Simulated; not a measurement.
# Sb2La4, a composed functional: a self-consistent calculation at fixed positions

Program: an electronic-structure code (development build), plane waves with its own PAW datasets. The cell is a known structure type with other elements put in, at an estimated volume. It was generated, and needn't be a real material.

## Input

Lengths are in Å, energies in eV and positions fractional. Keys for the starting density, mixing and convergence are left out.

```yaml
crystal:
  lattice:
    - [0.0, 4.862416, 0.0]
    - [4.862416, 0.0, 0.0]
    - [2.431208, 2.431208, -8.496269]
  atoms:
    - { symbol: Sb, position: [0.1322, 0.1322, 0.7356] }
    - { symbol: La, position: [0.658, 0.658, 0.684] }
    - { symbol: La, position: [0.3238, 0.3238, 0.3524] }
    - { symbol: La, position: [0.5, 0.0, 0.0] }
    - { symbol: La, position: [0.0, 0.5, 0.0] }
    - { symbol: Sb, position: [0.8549, 0.8549, 0.2902] }
kpoints:
  mp_grid: { grid: [4, 4, 2], shift: [0.5, 0.5, 0.0] }
magnetization:
  spin_polarized: false
scf:
  occupations: { method: fermi_dirac, width: 0.0157 }
  lower_state_search: "off"
hamiltonian:
  pseudopotentials: { kind: paw }
  xc:
    exchange: { pbe: { weight: 1.0, kappa: 0.988, mu: 0.1091 } }
    correlation: { pbe: { weight: 1.0, beta: 0.0494 } }
basis:
  ecutwfc: 420
```

## Result

- Free energy: -37371.4134 eV per cell, -6228.5689 eV per atom (its zero depends on the PAW datasets)
- Energy extrapolated to zero smearing: -37371.4089 eV per cell
- Valence electrons: 74
- k-points at the start of the run: 12
- Spin: not polarised

Electrons near each atom are the smooth valence density's integral over a sphere (radii in Å: Sb 1.40, La 1.40). The spheres may overlap, only waves up to 11 Å⁻¹ are summed, and the values aren't ionic charges.

| Atom | Electrons |
|---|---|
| Sb 1 | 13.23 |
| La 2 | 8.19 |
| La 3 | 8.14 |
| La 4 | 8.33 |
| La 5 | 8.33 |
| Sb 6 | 13.17 |

Long-wave Fourier components of the smooth valence density, as its integral over the cell times exp(-iG·r), in electrons:

| h k l | d, Å | Re | Im |
|---|---|---|---|
| 0 0 1 | 8.496 | 4.84 | 1.50 |
| 0 1 0 | 4.675 | 8.28 | 0.26 |
| 0 1 1 | 4.675 | 8.28 | -0.26 |
| 1 0 0 | 4.675 | 8.28 | 0.26 |
| 1 0 1 | 4.675 | 8.28 | -0.26 |
| 0 0 2 | 4.248 | -14.2 | 4.86 |
| 0 1 2 | 3.689 | -7.38 | 0.35 |
| 0 1 -1 | 3.689 | -7.38 | -0.35 |
| 1 0 2 | 3.689 | -7.38 | 0.35 |
| 1 0 -1 | 3.689 | -7.38 | -0.35 |
| 1 1 1 | 3.438 | 19.8 | 0.00 |
| 1 -1 0 | 3.438 | 19.8 | 0.00 |
| 1 1 0 | 3.187 | -16.3 | -0.77 |
| 1 1 2 | 3.187 | -16.2 | 0.78 |

This state isn't known to be the ground state.
